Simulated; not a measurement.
# Si2Pd2Th, a composed functional: a self-consistent calculation at fixed positions

Program: an electronic-structure code (development build), plane waves with its own PAW datasets. The cell is a known structure type with other elements put in, then strained and with its atoms displaced. It was generated, and needn't be a real material.

## Input

Lengths are in Å, energies in eV and positions fractional. Keys for the starting density, mixing and convergence are left out.

```yaml
crystal:
  lattice:
    - [-0.022479, 4.142807, 0.01012]
    - [4.223691, -0.022479, -0.053875]
    - [2.162547, 2.048529, -4.775213]
  atoms:
    - { symbol: Si, position: [0.371585, 0.381785, 0.252352] }
    - { symbol: Si, position: [0.612494, 0.624625, 0.760237] }
    - { symbol: Pd, position: [0.752335, 0.246678, 0.502378], spin: 1.0 }
    - { symbol: Pd, position: [0.24814, 0.758517, 0.499008], spin: 1.0 }
    - { symbol: Th, position: [0.993061, 0.99874, 0.010829] }
kpoints:
  mp_grid: { grid: [3, 3, 2], shift: [0, 0, 0] }
magnetization:
  spin_polarized: true
scf:
  occupations: { method: fermi_dirac, width: 0.0634 }
hamiltonian:
  pseudopotentials: { kind: paw }
  xc: { preset: r2scan0, exx: 0.396 }
basis:
  ecutwfc: 500
```

## Result

The hybrid ran on the mesh above. Its free energy and density were then corrected to a 5×5×4 mesh, by adding the change that an r2SCAN run showed between the two meshes.

- Free energy: -28490.3594 eV per cell, -5698.0719 eV per atom (its zero depends on the PAW datasets)
- Valence electrons: 56
- k-points at the start of the run: 10
- Spin: collinear, with every site's spin moment under 0.01 μB

Electrons near each atom are the smooth valence density's integral over a sphere (radii in Å: Si 1.40, Pd 1.40, Th 1.40). The spheres may overlap, only waves up to 11 Å⁻¹ are summed, and the values aren't ionic charges.

| Atom | Electrons |
|---|---|
| Si 1 | 3.91 |
| Si 2 | 3.84 |
| Pd 3 | 17.83 |
| Pd 4 | 17.83 |
| Th 5 | 8.44 |

Long-wave Fourier components of the smooth valence density, as its integral over the cell times exp(-iG·r), in electrons:

| h k l | d, Å | Re | Im |
|---|---|---|---|
| 0 0 1 | 4.752 | -22.6 | -0.38 |
| 0 1 1 | 3.896 | 2.33 | -0.17 |
| 0 1 0 | 3.822 | 3.99 | 0.09 |
| 1 0 0 | 3.804 | 3.30 | 0.11 |
| 1 0 1 | 3.791 | 2.35 | -0.16 |
| 1 -1 0 | 2.973 | -17.6 | -0.06 |
| 1 1 1 | 2.942 | -17.6 | 0.44 |
| 0 1 2 | 2.566 | 3.61 | -0.41 |
| 1 -1 -1 | 2.545 | 22.6 | 0.64 |
| 1 0 -1 | 2.522 | 3.02 | 0.33 |
| 1 1 2 | 2.518 | 22.3 | -0.73 |
| 1 0 2 | 2.511 | 3.73 | -0.24 |
| 0 1 -1 | 2.503 | 2.05 | 0.20 |
| 1 -1 1 | 2.496 | 22.0 | 0.13 |

This state isn't known to be the ground state.
